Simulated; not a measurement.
# Y4Cd4, LDA with spin-orbit coupling: a self-consistent calculation at fixed positions

Program: an electronic-structure code (development build), plane waves with its own PAW datasets. The cell is strained, with displaced atoms. It was generated, and needn't be a real material.

## Input

Lengths are in Å, energies in eV and positions fractional. Keys for the starting density, mixing and convergence are left out.

```yaml
crystal:
  lattice:
    - [7.513779, -0.049166, 0.03428]
    - [-0.049166, 7.517707, 0.008501]
    - [0.01714, 0.004251, 3.776993]
  atoms:
    - { symbol: "Y", position: [0.258795, 0.246648, 0.492482] }
    - { symbol: "Y", position: [0.250768, 0.753794, 0.498092] }
    - { symbol: "Y", position: [0.75974, 0.255557, 0.495839] }
    - { symbol: "Y", position: [0.740738, 0.7472, 0.497631] }
    - { symbol: Cd, position: [0.006197, 0.009717, 0.982011] }
    - { symbol: Cd, position: [0.000807, 0.501515, 0.993385] }
    - { symbol: Cd, position: [0.497336, 0.998254, 0.986006] }
    - { symbol: Cd, position: [0.506873, 0.496084, 0.99337] }
kpoints:
  mp_grid: { grid: [3, 3, 5], shift: [0.5, 0.0, 0.0] }
magnetization:
  noncollinear: true
  spin_orbit: true
scf:
  occupations: { method: fermi_dirac }
hamiltonian:
  pseudopotentials: { kind: paw_fr }
  xc: lda
basis:
  ecutwfc: 420
```

## Result

- Free energy: -47469.8627 eV per cell, -5933.7328 eV per atom (its zero depends on the PAW datasets)
- Energy extrapolated to zero smearing: -47469.7194 eV per cell
- Valence electrons: 124
- k-points at the start of the run: 23
- Spin: spinor wavefunctions, with every site's spin moment under 0.01 μB

Electrons near each atom are the smooth valence density's integral over a sphere (radii in Å: Y 1.40, Cd 1.40). The spheres may overlap, only waves up to 11 Å⁻¹ are summed, and the values aren't ionic charges.

| Atom | Electrons |
|---|---|
| Y 1 | 8.80 |
| Y 2 | 8.79 |
| Y 3 | 8.80 |
| Y 4 | 8.79 |
| Cd 5 | 18.82 |
| Cd 6 | 18.82 |
| Cd 7 | 18.84 |
| Cd 8 | 18.84 |

Long-wave Fourier components of the smooth valence density, as the integral over the cell of the density times exp(-iG·r), in electrons:

| h k l | d, Å | Re | Im |
|---|---|---|---|
| 0 1 0 | 7.517 | -0.10 | -1.21 |
| 1 0 0 | 7.513 | -0.54 | -0.35 |
| 1 -1 0 | 5.349 | -0.07 | -1.21 |
| 1 1 0 | 5.279 | -0.09 | -3.68 |
| 0 0 1 | 3.777 | 35.3 | 3.73 |
| 0 2 0 | 3.759 | 35.3 | -0.81 |
| 2 0 0 | 3.756 | 35.4 | -1.34 |
| 1 0 1 | 3.387 | 0.26 | 0.13 |
| 1 -2 0 | 3.379 | 0.52 | 2.80 |
| 2 -1 0 | 3.378 | -1.88 | 1.74 |
| 0 1 1 | 3.378 | -0.28 | 0.76 |
| 0 1 -1 | 3.372 | 0.08 | -2.65 |
| 1 0 -1 | 3.362 | 0.35 | -0.61 |
| 1 2 0 | 3.344 | -0.02 | -3.25 |

This state isn't known to be the ground state.
